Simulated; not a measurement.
# Bi2Rb3Te2S4, r2SCAN: a self-consistent calculation at fixed positions

Program: an electronic-structure code (development build), plane waves with its own PAW datasets. The cell is a known structure type with other elements put in, at an estimated volume. It was generated, and needn't be a real material.

## Input

Lengths are in Å, energies in eV and positions fractional. Keys for the starting density, mixing and convergence are left out.

```yaml
crystal:
  lattice:
    - [4.442181, 0.0, 0.0]
    - [-2.221091, 3.847052, 0.0]
    - [-2.221091, 1.282347, 21.335824]
  atoms:
    - { symbol: Bi, position: [0.05416, 0.94584, 0.16248] }
    - { symbol: Bi, position: [0.94584, 0.05416, 0.83752] }
    - { symbol: Rb, position: [0.77739, 0.22261, 0.33217] }
    - { symbol: Rb, position: [0.22261, 0.77739, 0.66783] }
    - { symbol: Rb, position: [0.5, 0.5, 0.5] }
    - { symbol: Te, position: [0.69161, 0.30839, 0.07483] }
    - { symbol: Te, position: [0.30839, 0.69161, 0.92517] }
    - { symbol: S, position: [0.41621, 0.58379, 0.24863] }
    - { symbol: S, position: [0.58379, 0.41621, 0.75137] }
    - { symbol: S, position: [0.13877, 0.86123, 0.41631] }
    - { symbol: S, position: [0.86123, 0.13877, 0.58369] }
kpoints:
  mp_grid: { grid: [5, 5, 1], shift: [0.5, 0.5, 0.0] }
magnetization:
  spin_polarized: false
scf:
  occupations: { method: gaussian, width: 0.2338 }
  lower_state_search: "off"
hamiltonian:
  pseudopotentials: { kind: paw }
  xc: r2scan
basis:
  ecutwfc: 500
```

## Result

- Free energy: -52272.7898 eV per cell, -4752.0718 eV per atom (its zero depends on the PAW datasets)
- Energy extrapolated to zero smearing: -52272.5504 eV per cell
- Valence electrons: 113
- k-points at the start of the run: 9
- Spin: not polarised

Electrons near each atom are the smooth valence density's integral over a sphere (radii in Å: Bi 1.40, Rb 1.40, Te 1.40, S 1.32). The spheres may overlap, only waves up to 11 Å⁻¹ are summed, and the values aren't ionic charges.

| Atom | Electrons |
|---|---|
| Bi 1 | 12.52 |
| Bi 2 | 12.52 |
| Rb 3 | 7.52 |
| Rb 4 | 7.52 |
| Rb 5 | 7.52 |
| Te 6 | 13.98 |
| Te 7 | 13.98 |
| S 8 | 5.12 |
| S 9 | 5.12 |
| S 10 | 5.11 |
| S 11 | 5.11 |

Long-wave Fourier components of the smooth valence density, as its integral over the cell times exp(-iG·r), in electrons:

| h k l | d, Å | Re | Im |
|---|---|---|---|
| 0 0 1 | 21.336 | 15.9 | 0.00 |
| 0 0 2 | 10.668 | -0.69 | 0.00 |
| 0 0 3 | 7.112 | -13.9 | 0.00 |
| 0 0 4 | 5.334 | -16.9 | 0.00 |
| 0 0 5 | 4.267 | -13.6 | 0.00 |
| 0 1 0 | 3.840 | 5.05 | 0.00 |
| 1 0 0 | 3.840 | 5.05 | 0.00 |
| 1 -1 -1 | 3.840 | 5.05 | 0.00 |
| 0 1 1 | 3.820 | -4.01 | 0.00 |
| 1 0 -1 | 3.820 | -4.01 | 0.00 |
| 1 -1 0 | 3.820 | -4.01 | 0.00 |
| 0 1 -1 | 3.740 | 9.32 | 0.00 |
| 1 0 1 | 3.740 | 9.32 | 0.00 |
| 1 -1 -2 | 3.740 | 9.33 | 0.00 |

This state isn't known to be the ground state.
